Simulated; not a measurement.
# Cs4Ge2As4, PBE: a self-consistent calculation at fixed positions

Program: an electronic-structure code (development build), plane waves with its own PAW datasets. The cell is a known structure type with other elements put in, then strained and with its atoms displaced. It was generated, and needn't be a real material.

## Input

Lengths are in Å, energies in eV and positions fractional. Keys for the starting density, mixing and convergence are left out.

```yaml
crystal:
  lattice:
    - [0.370943, -0.151131, 7.162378]
    - [7.205905, -3.767626, 4.038789]
    - [6.929654, 3.946716, -3.285799]
  atoms:
    - { symbol: Cs, position: [0.324358, 0.004208, 0.69203] }
    - { symbol: Cs, position: [0.722687, 0.93711, 0.371137] }
    - { symbol: Cs, position: [0.115163, 0.709797, 0.978379] }
    - { symbol: Cs, position: [0.875855, 0.289457, 0.015552] }
    - { symbol: Ge, position: [0.185298, 0.542949, 0.462721] }
    - { symbol: Ge, position: [0.777691, 0.490593, 0.511936] }
    - { symbol: As, position: [0.324477, 0.77391, 0.422557] }
    - { symbol: As, position: [0.653089, 0.239064, 0.496299] }
    - { symbol: As, position: [0.162024, 0.436796, 0.769785] }
    - { symbol: As, position: [0.859752, 0.53996, 0.242782] }
kpoints:
  mp_grid: { grid: [4, 3, 3], shift: [0.5, 0.0, 0.0] }
magnetization:
  spin_polarized: false
scf:
  occupations: { method: fermi_dirac }
  lower_state_search: "off"
hamiltonian:
  pseudopotentials: { kind: paw }
  xc: pbe
basis:
  ecutwfc: 420
```

## Result

- Free energy: -50699.7569 eV per cell, -5069.9757 eV per atom (its zero depends on the PAW datasets)
- Energy extrapolated to zero smearing: -50699.7390 eV per cell
- Valence electrons: 124
- k-points at the start of the run: 18
- Spin: not polarised

Electrons near each atom are the smooth valence density's integral over a sphere (radii in Å: Cs 1.40, Ge 1.40, As 1.40). The spheres may overlap, only waves up to 11 Å⁻¹ are summed, and the values aren't ionic charges.

| Atom | Electrons |
|---|---|
| Cs 1 | 6.70 |
| Cs 2 | 6.75 |
| Cs 3 | 6.70 |
| Cs 4 | 6.69 |
| Ge 5 | 12.75 |
| Ge 6 | 12.78 |
| As 7 | 13.92 |
| As 8 | 13.82 |
| As 9 | 13.96 |
| As 10 | 14.03 |

Long-wave Fourier components of the smooth valence density, as its integral over the cell times exp(-iG·r), in electrons:

| h k l | d, Å | Re | Im |
|---|---|---|---|
| 0 1 1 | 7.037 | 25.7 | 0.30 |
| 0 0 1 | 6.738 | -42.4 | -7.14 |
| 1 1 0 | 6.648 | -3.86 | 0.50 |
| 0 1 0 | 6.579 | -38.1 | 3.04 |
| 1 0 -1 | 6.104 | -5.31 | -3.38 |
| 1 1 -1 | 5.304 | -1.98 | 3.17 |
| 1 0 0 | 5.073 | 13.5 | -0.38 |
| 1 2 0 | 4.360 | 22.8 | -0.15 |
| 1 1 1 | 4.313 | -17.5 | -6.61 |
| 1 2 1 | 4.124 | -5.31 | -2.81 |
| 1 0 -2 | 4.121 | -21.1 | 10.7 |
| 0 1 2 | 4.037 | -15.6 | -3.98 |
| 1 -1 -1 | 3.942 | 31.1 | -3.06 |
| 0 2 1 | 3.936 | -19.2 | 5.16 |

This state isn't known to be the ground state.
